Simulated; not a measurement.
# CrNaSe2, LDA with spin-orbit coupling: a self-consistent calculation at fixed positions

Program: an electronic-structure code (development build), plane waves with its own PAW datasets. The cell is a known structure type with other elements put in, then strained and with its atoms displaced. It was generated, and needn't be a real material.

## Input

Lengths are in Å, energies in eV and positions fractional. Keys for the starting density, mixing and convergence are left out.

```yaml
crystal:
  lattice:
    - [0.025023, -1.87254, 2.913733]
    - [0.979292, -3.671495, -0.097696]
    - [6.960155, -0.118559, -0.014822]
  atoms:
    - { symbol: Cr, position: [0.028374, 0.999667, 0.981077] }
    - { symbol: Na, position: [0.510395, 0.00547, 0.511251] }
    - { symbol: Se, position: [0.246038, 0.486217, 0.814072] }
    - { symbol: Se, position: [0.761408, 0.498077, 0.236428] }
kpoints:
  mp_grid: { grid: [6, 6, 3], shift: [0.5, 0.5, 0.5] }
magnetization:
  noncollinear: true
  spin_orbit: true
scf:
  occupations: { method: fermi_dirac }
hamiltonian:
  pseudopotentials: { kind: paw_fr }
  xc: lda
basis:
  ecutwfc: 420
```

## Result

- Free energy: -15558.1931 eV per cell, -3889.5483 eV per atom (its zero depends on the PAW datasets)
- Energy extrapolated to zero smearing: -15558.1020 eV per cell
- Valence electrons: 55
- k-points at the start of the run: 54
- Spin: spinor wavefunctions, with every site's spin moment under 0.01 μB

Electrons near each atom are the smooth valence density's integral over a sphere (radii in Å: Cr 1.40, Na 1.40, Se 1.40). The spheres may overlap, only waves up to 11 Å⁻¹ are summed, and the values aren't ionic charges.

| Atom | Electrons |
|---|---|
| Cr 1 | 13.47 |
| Na 2 | 8.41 |
| Se 3 | 15.30 |
| Se 4 | 15.03 |

Long-wave Fourier components of the smooth valence density, as the integral over the cell of the density times exp(-iG·r), in electrons:

| h k l | d, Å | Re | Im |
|---|---|---|---|
| 0 0 1 | 6.621 | 11.4 | 0.93 |
| 0 0 2 | 3.310 | -2.98 | 7.80 |
| 0 1 1 | 3.239 | -1.70 | 2.42 |
| 0 1 0 | 3.126 | -5.98 | -1.33 |
| 1 1 0 | 3.095 | 0.84 | -1.06 |
| 1 1 1 | 2.982 | -5.42 | 1.20 |
| 1 0 0 | 2.962 | 3.63 | -1.25 |
| 1 0 -1 | 2.866 | -4.86 | -5.42 |
| 0 1 2 | 2.732 | 32.5 | -3.88 |
| 1 1 -1 | 2.655 | 33.1 | 0.78 |
| 1 0 1 | 2.566 | 33.2 | -4.79 |
| 0 1 -1 | 2.540 | -3.16 | -2.28 |
| 1 1 2 | 2.453 | -4.88 | 4.05 |
| 1 0 -2 | 2.390 | -7.74 | -6.39 |

A later search on this cell and these settings reached a lower state, so the state above isn't the ground state.
